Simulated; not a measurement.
# CsHgCl3, r2SCAN: a self-consistent calculation at fixed positions

Program: an electronic-structure code (development build), plane waves with its own PAW datasets. The cell is strained, with displaced atoms. It was generated, and needn't be a real material.

## Input

Lengths are in Å, energies in eV and positions fractional. Keys for the starting density, mixing and convergence are left out.

```yaml
crystal:
  lattice:
    - [5.436982, 0.052057, 0.009552]
    - [0.052057, 5.466475, 0.023063]
    - [0.009552, 0.023063, 5.460109]
  atoms:
    - { symbol: Cs, position: [0.015385, 0.028629, 0.018837] }
    - { symbol: Hg, position: [0.464049, 0.562076, 0.472299] }
    - { symbol: Cl, position: [0.013648, 0.505815, 0.477009] }
    - { symbol: Cl, position: [0.524793, 0.984595, 0.482529] }
    - { symbol: Cl, position: [0.558625, 0.542355, 0.079002] }
kpoints:
  mp_grid: { grid: [4, 4, 4], shift: [0.0, 0.0, 0.0] }
magnetization:
  spin_polarized: false
scf:
  occupations: { method: fermi_dirac }
  lower_state_search: "off"
hamiltonian:
  pseudopotentials: { kind: paw }
  xc: r2scan
basis:
  ecutwfc: 500
```

## Result

- Free energy: -22770.2402 eV per cell, -4554.0480 eV per atom (its zero depends on the PAW datasets)
- Energy extrapolated to zero smearing: -22770.2401 eV per cell
- Valence electrons: 50
- k-points at the start of the run: 36
- Spin: not polarised

Electrons near each atom are the smooth valence density's integral over a sphere (radii in Å: Cs 1.40, Hg 1.40, Cl 1.28). The spheres may overlap, only waves up to 11 Å⁻¹ are summed, and the values aren't ionic charges.

| Atom | Electrons |
|---|---|
| Cs 1 | 6.67 |
| Hg 2 | 18.71 |
| Cl 3 | 6.22 |
| Cl 4 | 6.27 |
| Cl 5 | 6.36 |

Long-wave Fourier components of the smooth valence density, as its integral over the cell times exp(-iG·r), in electrons:

| h k l | d, Å | Re | Im |
|---|---|---|---|
| 0 1 0 | 5.466 | -15.2 | 7.63 |
| 0 0 1 | 5.460 | -17.0 | -7.89 |
| 1 0 0 | 5.436 | -15.7 | -1.91 |
| 1 1 0 | 3.892 | 13.2 | -5.56 |
| 0 1 1 | 3.879 | 15.3 | -1.68 |
| 1 0 1 | 3.859 | 14.8 | 7.89 |
| 0 1 -1 | 3.847 | 12.2 | -10.0 |
| 1 0 -1 | 3.846 | 14.4 | 0.12 |
| 1 -1 0 | 3.818 | 11.8 | 9.77 |
| 1 1 1 | 3.182 | -0.69 | -4.60 |
| 1 1 -1 | 3.156 | 2.15 | 1.66 |
| 1 -1 -1 | 3.134 | 2.14 | -5.48 |
| 1 -1 1 | 3.124 | 4.64 | -11.6 |
| 0 2 0 | 2.733 | 19.0 | -10.1 |

This state isn't known to be the ground state.
